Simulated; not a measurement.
# Ni2Sn2F12, a composed functional: a self-consistent calculation at fixed positions

Program: an electronic-structure code (development build), plane waves with its own PAW datasets. The cell is a slab in vacuum. It was generated, and needn't be a real material.

## Input

Lengths are in Å, energies in eV and positions fractional. Keys for the starting density, mixing and convergence are left out.

```yaml
crystal:
  lattice:
    - [8.948134, 0.0, 0.0]
    - [1.435012, 5.257091, 0.0]
    - [0.0, 0.0, 20.90024696]
  atoms:
    - { symbol: Ni, position: [0.135007, 0.267857, 0.48241791] }
    - { symbol: Ni, position: [0.629121, 0.125745, 0.59330624] }
    - { symbol: Sn, position: [0.850025, 0.925991, 0.44895993] }
    - { symbol: Sn, position: [0.376214, 0.731743, 0.52862292] }
    - { symbol: F, position: [0.335281, 0.17259, 0.42037498] }
    - { symbol: F, position: [0.872018, 0.910592, 0.53849213] }
    - { symbol: F, position: [0.913451, 0.196544, 0.40669376] }
    - { symbol: F, position: [0.486817, 0.969331, 0.52931085] }
    - { symbol: F, position: [0.645996, 0.147636, 0.44060299] }
    - { symbol: F, position: [0.168245, 0.911872, 0.53785139] }
    - { symbol: F, position: [0.360842, 0.637889, 0.45443979] }
    - { symbol: F, position: [0.875288, 0.387424, 0.54854567] }
    - { symbol: F, position: [0.75734, 0.602934, 0.4499369] }
    - { symbol: F, position: [0.267379, 0.428612, 0.55512269] }
    - { symbol: F, position: [0.064056, 0.656382, 0.41931691] }
    - { symbol: F, position: [0.592026, 0.450701, 0.54152183] }
kpoints:
  mp_grid: { grid: [2, 4, 1], shift: [0.0, 0.0, 0.0] }
magnetization:
  spin_polarized: false
scf:
  occupations: { method: fermi_dirac, width: 0.0923 }
  lower_state_search: "off"
hamiltonian:
  pseudopotentials: { kind: paw }
  xc: { exchange: r2scan, correlation: pbe }
efield:
  axis: 3
  dipole_correction: true
basis:
  ecutwfc: 500
```

## Result

- Free energy: -33470.0884 eV per cell, -2091.8805 eV per atom (its zero depends on the PAW datasets)
- Energy extrapolated to zero smearing: -33469.8331 eV per cell
- Valence electrons: 148
- k-points at the start of the run: 6
- Spin: not polarised

Electrons near each atom are the smooth valence density's integral over a sphere (radii in Å: Ni 1.38, Sn 1.40, F 0.96). The spheres may overlap, only waves up to 11 Å⁻¹ are summed, and the values aren't ionic charges.

| Atom | Electrons |
|---|---|
| Ni 1 | 16.58 |
| Ni 2 | 16.80 |
| Sn 3 | 12.63 |
| Sn 4 | 13.69 |
| F 5 | 6.54 |
| F 6 | 6.78 |
| F 7 | 6.72 |
| F 8 | 6.80 |
| F 9 | 6.74 |
| F 10 | 6.78 |
| F 11 | 6.96 |
| F 12 | 6.55 |
| F 13 | 6.63 |
| F 14 | 6.69 |
| F 15 | 6.65 |
| F 16 | 6.68 |

Long-wave Fourier components of the smooth valence density, as the integral over the cell of the density times exp(-iG·r), in electrons:

| h k l | d, Å | Re | Im |
|---|---|---|---|
| 0 0 1 | 20.900 | -137 | -0.66 |
| 0 0 2 | 10.450 | 109 | 1.10 |
| 1 0 0 | 8.632 | -1.81 | 3.13 |
| 1 0 1 | 7.979 | -1.68 | -13.7 |
| 1 0 -1 | 7.979 | 4.07 | 11.9 |
| 0 0 3 | 6.967 | -69.1 | -1.08 |
| 1 0 2 | 6.655 | 4.41 | 16.7 |
| 1 0 -2 | 6.655 | -3.59 | -26.6 |
| 1 0 3 | 5.421 | -4.85 | -11.9 |
| 1 0 -3 | 5.421 | 0.00 | 36.5 |
| 0 1 0 | 5.257 | 14.0 | -15.3 |
| 0 0 4 | 5.225 | 28.6 | 0.32 |
| 1 1 0 | 5.130 | 3.47 | 14.0 |
| 0 1 1 | 5.098 | -9.68 | 14.7 |

This state isn't known to be the ground state. Spin polarisation was switched off, and a magnetic state may lie much lower.
